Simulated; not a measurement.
# Cd2Cl4, PBE: a self-consistent calculation at fixed positions

Program: an electronic-structure code (development build), plane waves with its own PAW datasets. The cell is strained, with displaced atoms. It was generated, and needn't be a real material.

## Input

Lengths are in Å, energies in eV and positions fractional. Keys for the starting density, mixing and convergence are left out.

```yaml
crystal:
  lattice:
    - [-5.023988, -3.685584, 0.024536]
    - [-0.000345, 2.060107, -3.274981]
    - [2.424611, -5.377369, -3.265581]
  atoms:
    - { symbol: Cd, position: [0.043993, 0.977721, 0.014127] }
    - { symbol: Cd, position: [0.031689, 0.504186, 0.473363] }
    - { symbol: Cl, position: [0.248053, 0.639171, 0.142154] }
    - { symbol: Cl, position: [0.248934, 0.132082, 0.64118] }
    - { symbol: Cl, position: [0.743081, 0.846099, 0.385695] }
    - { symbol: Cl, position: [0.728908, 0.385808, 0.86682] }
kpoints:
  mp_grid: { grid: [3, 5, 3], shift: [0.0, 0.5, 0.0] }
magnetization:
  spin_polarized: false
scf:
  occupations: { method: fermi_dirac }
  lower_state_search: "off"
hamiltonian:
  pseudopotentials: { kind: paw }
  xc: pbe
basis:
  ecutwfc: 420
```

## Result

- Free energy: -20832.6215 eV per cell, -3472.1036 eV per atom (its zero depends on the PAW datasets)
- Energy extrapolated to zero smearing: -20832.6215 eV per cell
- Valence electrons: 68
- k-points at the start of the run: 23
- Spin: not polarised

Electrons near each atom are the smooth valence density's integral over a sphere (radii in Å: Cd 1.40, Cl 1.28). The spheres may overlap, only waves up to 11 Å⁻¹ are summed, and the values aren't ionic charges.

| Atom | Electrons |
|---|---|
| Cd 1 | 18.60 |
| Cd 2 | 18.62 |
| Cl 3 | 6.32 |
| Cl 4 | 6.20 |
| Cl 5 | 6.17 |
| Cl 6 | 6.14 |

Long-wave Fourier components of the smooth valence density, as its integral over the cell times exp(-iG·r), in electrons:

| h k l | d, Å | Re | Im |
|---|---|---|---|
| 0 0 1 | 6.625 | -0.36 | -4.02 |
| 1 0 0 | 5.805 | 33.1 | -8.09 |
| 1 0 1 | 4.831 | -1.84 | -6.22 |
| 1 0 -1 | 4.014 | 0.88 | 2.73 |
| 1 -1 0 | 3.676 | -0.11 | -4.74 |
| 0 1 0 | 3.664 | -0.82 | 3.35 |
| 1 -1 1 | 3.317 | 27.1 | -6.77 |
| 0 0 2 | 3.313 | 25.9 | 2.30 |
| 0 1 1 | 3.270 | 29.8 | 2.60 |
| 0 1 -1 | 3.146 | 12.2 | -0.29 |
| 1 0 2 | 3.138 | 11.4 | -3.24 |
| 1 -1 -1 | 3.122 | 11.4 | -10.7 |
| 2 0 0 | 2.903 | 10.1 | -13.4 |
| 2 0 1 | 2.860 | -1.52 | -5.45 |

This state isn't known to be the ground state.
